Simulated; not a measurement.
# Tb3In3Rh3, a composed functional: a self-consistent calculation at fixed positions

Program: an electronic-structure code (development build), plane waves with its own PAW datasets. The cell matches entry 1534765 of the Crystallography Open Database, at 0.981 times its volume per atom.

## Input

Lengths are in Å, energies in eV and positions fractional. Keys for the starting density, mixing and convergence are left out.

```yaml
crystal:
  lattice:
    - [3.715854, 6.436048, 0.0]
    - [-3.715854, 6.436048, 0.0]
    - [0.0, 0.0, 3.878795]
  atoms:
    - { symbol: Tb, position: [0.59278, 0.40722, 0.5] }
    - { symbol: Tb, position: [0.40722, 0.0, 0.5] }
    - { symbol: Tb, position: [0.0, 0.59278, 0.5] }
    - { symbol: In, position: [0.2555, 0.7445, 0.0] }
    - { symbol: In, position: [0.7445, 0.0, 0.0] }
    - { symbol: In, position: [0.0, 0.2555, 0.0] }
    - { symbol: Rh, position: [0.0, 0.0, 0.5] }
    - { symbol: Rh, position: [0.3333, 0.3334, 0.0] }
    - { symbol: Rh, position: [0.6667, 0.6666, 0.0] }
kpoints:
  mp_grid: { grid: [3, 3, 5], shift: [0.0, 0.0, 0.0] }
magnetization:
  spin_polarized: false
scf:
  occupations: { method: gaussian, width: 0.2769 }
  lower_state_search: "off"
hamiltonian:
  pseudopotentials: { kind: paw }
  xc: { exchange: { pbe: 0.25, slater: 0.75 }, correlation: pbe }
basis:
  ecutwfc: 420
```

## Result

- Free energy: -64350.2257 eV per cell, -7150.0251 eV per atom (its zero depends on the PAW datasets)
- Energy extrapolated to zero smearing: -64348.8275 eV per cell
- Valence electrons: 147
- k-points at the start of the run: 12
- Spin: not polarised

Electrons near each atom are the smooth valence density's integral over a sphere (radii in Å: Tb 1.40, In 1.40, Rh 1.40). The spheres may overlap, only waves up to 11 Å⁻¹ are summed, and the values aren't ionic charges.

| Atom | Electrons |
|---|---|
| Tb 1 | 16.92 |
| Tb 2 | 16.92 |
| Tb 3 | 16.92 |
| In 4 | 11.66 |
| In 5 | 11.66 |
| In 6 | 11.66 |
| Rh 7 | 16.38 |
| Rh 8 | 16.24 |
| Rh 9 | 16.24 |

Long-wave Fourier components of the smooth valence density, as its integral over the cell times exp(-iG·r), in electrons:

| h k l | d, Å | Re | Im |
|---|---|---|---|
| 1 0 0 | 6.436 | -0.64 | 0.00 |
| 1 1 0 | 6.436 | -0.64 | 0.00 |
| 0 1 0 | 6.436 | -0.65 | 0.00 |
| 0 0 1 | 3.879 | -1.01 | 0.00 |
| 2 1 0 | 3.716 | 10.8 | 8.70 |
| 1 -1 0 | 3.716 | 10.8 | -8.70 |
| 1 2 0 | 3.716 | 10.8 | -8.70 |
| 1 0 1 | 3.322 | -7.24 | 0.00 |
| 1 0 -1 | 3.322 | -7.24 | 0.00 |
| 1 1 1 | 3.322 | -7.24 | 0.00 |
| 1 1 -1 | 3.322 | -7.24 | 0.00 |
| 0 1 1 | 3.322 | -7.25 | 0.00 |
| 0 1 -1 | 3.322 | -7.25 | 0.00 |
| 2 0 0 | 3.218 | 13.9 | 0.00 |

This state isn't known to be the ground state.
